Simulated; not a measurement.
# Au3Ge3Mg3, r2SCAN: a self-consistent calculation at fixed positions

Program: an electronic-structure code (development build), plane waves with its own PAW datasets. The cell is a known structure type with other elements put in, at an estimated volume. It was generated, and needn't be a real material.

## Input

Lengths are in Å, energies in eV and positions fractional. Keys for the starting density, mixing and convergence are left out.

```yaml
crystal:
  lattice:
    - [3.319168, 5.748967, 0.0]
    - [-3.319168, 5.748967, 0.0]
    - [0.0, 0.0, 4.068131]
  atoms:
    - { symbol: Au, position: [0.3333, 0.3334, 0.5] }
    - { symbol: Au, position: [0.6667, 0.6666, 0.5] }
    - { symbol: Au, position: [0.0, 0.0, 0.0] }
    - { symbol: Ge, position: [0.57295, 0.42705, 0.0] }
    - { symbol: Ge, position: [0.42705, 0.0, 0.0] }
    - { symbol: Ge, position: [0.0, 0.57295, 0.0] }
    - { symbol: Mg, position: [0.2437, 0.7563, 0.5] }
    - { symbol: Mg, position: [0.7563, 0.0, 0.5] }
    - { symbol: Mg, position: [0.0, 0.2437, 0.5] }
kpoints:
  mp_grid: { grid: [3, 3, 5], shift: [0.0, 0.0, 0.0] }
magnetization:
  spin_polarized: false
scf:
  occupations: { method: fermi_dirac, width: 0.0571 }
  lower_state_search: "off"
hamiltonian:
  pseudopotentials: { kind: paw }
  xc: r2scan
basis:
  ecutwfc: 500
```

## Result

- Free energy: -58178.7709 eV per cell, -6464.3079 eV per atom (its zero depends on the PAW datasets)
- Energy extrapolated to zero smearing: -58178.7556 eV per cell
- Valence electrons: 129
- k-points at the start of the run: 12
- Spin: not polarised

Electrons near each atom are the smooth valence density's integral over a sphere (radii in Å: Au 1.40, Ge 1.40, Mg 1.40). The spheres may overlap, only waves up to 11 Å⁻¹ are summed, and the values aren't ionic charges.

| Atom | Electrons |
|---|---|
| Au 1 | 18.00 |
| Au 2 | 18.00 |
| Au 3 | 18.17 |
| Ge 4 | 12.81 |
| Ge 5 | 12.81 |
| Ge 6 | 12.81 |
| Mg 7 | 9.34 |
| Mg 8 | 9.34 |
| Mg 9 | 9.34 |

Long-wave Fourier components of the smooth valence density, as its integral over the cell times exp(-iG·r), in electrons:

| h k l | d, Å | Re | Im |
|---|---|---|---|
| 0 1 0 | 5.749 | -0.29 | 0.00 |
| 1 1 0 | 5.749 | -0.27 | 0.00 |
| 1 0 0 | 5.749 | -0.27 | 0.00 |
| 0 0 1 | 4.068 | -4.89 | 0.00 |
| 0 1 1 | 3.321 | 9.40 | 0.00 |
| 0 1 -1 | 3.321 | 9.40 | 0.00 |
| 1 0 1 | 3.321 | 9.39 | 0.00 |
| 1 0 -1 | 3.321 | 9.39 | 0.00 |
| 1 1 1 | 3.321 | 9.39 | 0.00 |
| 1 1 -1 | 3.321 | 9.39 | 0.00 |
| 1 2 0 | 3.319 | 19.3 | -2.88 |
| 1 -1 0 | 3.319 | 19.3 | -2.88 |
| 2 1 0 | 3.319 | 19.3 | 2.88 |
| 0 2 0 | 2.874 | 14.1 | 0.00 |

This state isn't known to be the ground state.
